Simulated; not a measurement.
# Sr2MnO3, a composed functional: a self-consistent calculation at fixed positions

Program: an electronic-structure code (development build), plane waves with its own PAW datasets. The cell is a known structure type with other elements put in, at an estimated volume. It was generated, and needn't be a real material.

## Input

Lengths are in Å, energies in eV and positions fractional. Keys for the starting density, mixing and convergence are left out.

```yaml
crystal:
  lattice:
    - [0.0, 0.0, 3.52230186]
    - [0.0, -3.95387225, 0.0]
    - [6.4119029, 1.97693562, -1.76115093]
  atoms:
    - { symbol: Sr, position: [0.3524, 0.8524, 0.7048] }
    - { symbol: Sr, position: [0.6476, 0.1476, 0.2952] }
    - { symbol: Mn, position: [0.0, 0.5, 0.0] }
    - { symbol: O, position: [0.154, 0.654, 0.308] }
    - { symbol: O, position: [0.846, 0.346, 0.692] }
    - { symbol: O, position: [0.0, 0.0, 0.0] }
kpoints:
  mp_grid: { grid: [5, 5, 3], shift: [0.0, 0.5, 0.5] }
magnetization:
  spin_polarized: false
scf:
  occupations: { method: fermi_dirac }
  lower_state_search: "off"
hamiltonian:
  pseudopotentials: { kind: paw }
  xc: { exchange: { pbe: 0.63, slater: 0.37 }, correlation: pbesol }
basis:
  ecutwfc: 420
```

## Result

- Free energy: -12558.6213 eV per cell, -2093.1036 eV per atom (its zero depends on the PAW datasets)
- Energy extrapolated to zero smearing: -12558.4927 eV per cell
- Valence electrons: 53
- k-points at the start of the run: 38
- Spin: not polarised

Electrons near each atom are the smooth valence density's integral over a sphere (radii in Å: Sr 1.40, Mn 1.40, O 0.95). The spheres may overlap, only waves up to 11 Å⁻¹ are summed, and the values aren't ionic charges.

| Atom | Electrons |
|---|---|
| Sr 1 | 8.13 |
| Sr 2 | 8.13 |
| Mn 3 | 14.94 |
| O 4 | 5.61 |
| O 5 | 5.61 |
| O 6 | 5.65 |

Long-wave Fourier components of the smooth valence density, as its integral over the cell times exp(-iG·r), in electrons:

| h k l | d, Å | Re | Im |
|---|---|---|---|
| 0 0 1 | 6.412 | 10.7 | 0.00 |
| 0 1 0 | 3.778 | -5.34 | 0.00 |
| 0 1 -1 | 3.778 | -5.34 | 0.00 |
| 1 0 0 | 3.397 | 14.9 | 0.00 |
| 1 0 -1 | 3.397 | 14.9 | 0.00 |
| 0 0 2 | 3.206 | -0.14 | 0.00 |
| 0 1 1 | 2.903 | -5.56 | 0.00 |
| 0 1 -2 | 2.903 | -5.56 | 0.00 |
| 1 0 1 | 2.718 | 13.3 | 0.00 |
| 1 0 -2 | 2.718 | 13.3 | 0.00 |
| 1 1 -1 | 2.630 | -21.4 | 0.00 |
| 1 -1 0 | 2.630 | -21.4 | 0.00 |
| 1 -1 1 | 2.433 | -0.38 | 0.00 |
| 1 1 0 | 2.433 | -0.38 | 0.00 |

This state isn't known to be the ground state.
